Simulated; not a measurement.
# O2FeNa, LDA: a self-consistent calculation at fixed positions

Program: an electronic-structure code (development build), plane waves with its own PAW datasets. The cell is a known structure type with other elements put in, then strained and with its atoms displaced. It was generated, and needn't be a real material.

## Input

Lengths are in Å, energies in eV and positions fractional. Keys for the starting density, mixing and convergence are left out.

```yaml
crystal:
  lattice:
    - [-0.04673, 2.943264, -0.008317]
    - [2.731558, -1.515176, 0.041574]
    - [-0.81568, 1.498417, -5.302782]
  atoms:
    - { symbol: O, position: [0.256167, 0.721647, 0.17994] }
    - { symbol: O, position: [0.729812, 0.21957, 0.787182] }
    - { symbol: Fe, position: [0.008563, 0.977166, 0.996937] }
    - { symbol: Na, position: [0.48996, 0.488211, 0.477195] }
kpoints:
  mp_grid: { grid: [7, 7, 4], shift: [0.0, 0.0, 0.0] }
magnetization:
  spin_polarized: false
scf:
  occupations: { method: fermi_dirac, width: 0.1456 }
  lower_state_search: "off"
hamiltonian:
  pseudopotentials: { kind: paw }
  xc: lda
basis:
  ecutwfc: 420
```

## Result

- Free energy: -6997.3235 eV per cell, -1749.3309 eV per atom (its zero depends on the PAW datasets)
- Energy extrapolated to zero smearing: -6997.1731 eV per cell
- Valence electrons: 37
- k-points at the start of the run: 99
- Spin: not polarised

Electrons near each atom are the smooth valence density's integral over a sphere (radii in Å: O 0.95, Fe 1.40, Na 1.40). The spheres may overlap, only waves up to 11 Å⁻¹ are summed, and the values aren't ionic charges.

| Atom | Electrons |
|---|---|
| O 1 | 5.63 |
| O 2 | 5.57 |
| Fe 3 | 16.17 |
| Na 4 | 8.53 |

Long-wave Fourier components of the smooth valence density, as its integral over the cell times exp(-iG·r), in electrons:

| h k l | d, Å | Re | Im |
|---|---|---|---|
| 0 0 1 | 5.287 | 9.82 | -0.47 |
| 0 1 0 | 2.672 | 4.22 | 1.06 |
| 0 0 2 | 2.644 | 10.2 | 0.86 |
| 1 -1 1 | 2.586 | 1.97 | -2.58 |
| 0 1 -1 | 2.557 | 8.99 | 0.24 |
| 1 0 0 | 2.516 | 3.38 | -0.97 |
| 1 -1 0 | 2.487 | 8.43 | -0.97 |
| 1 0 1 | 2.434 | 8.64 | -0.19 |
| 0 1 1 | 2.243 | 21.0 | 4.59 |
| 1 -1 2 | 2.187 | 19.9 | 0.47 |
| 1 0 -1 | 2.138 | 20.4 | -1.45 |
| 0 1 -2 | 2.052 | -0.55 | 2.13 |
| 1 -1 -1 | 2.019 | 0.70 | -0.44 |
| 1 0 2 | 1.996 | 0.23 | -2.76 |

This state isn't known to be the ground state.
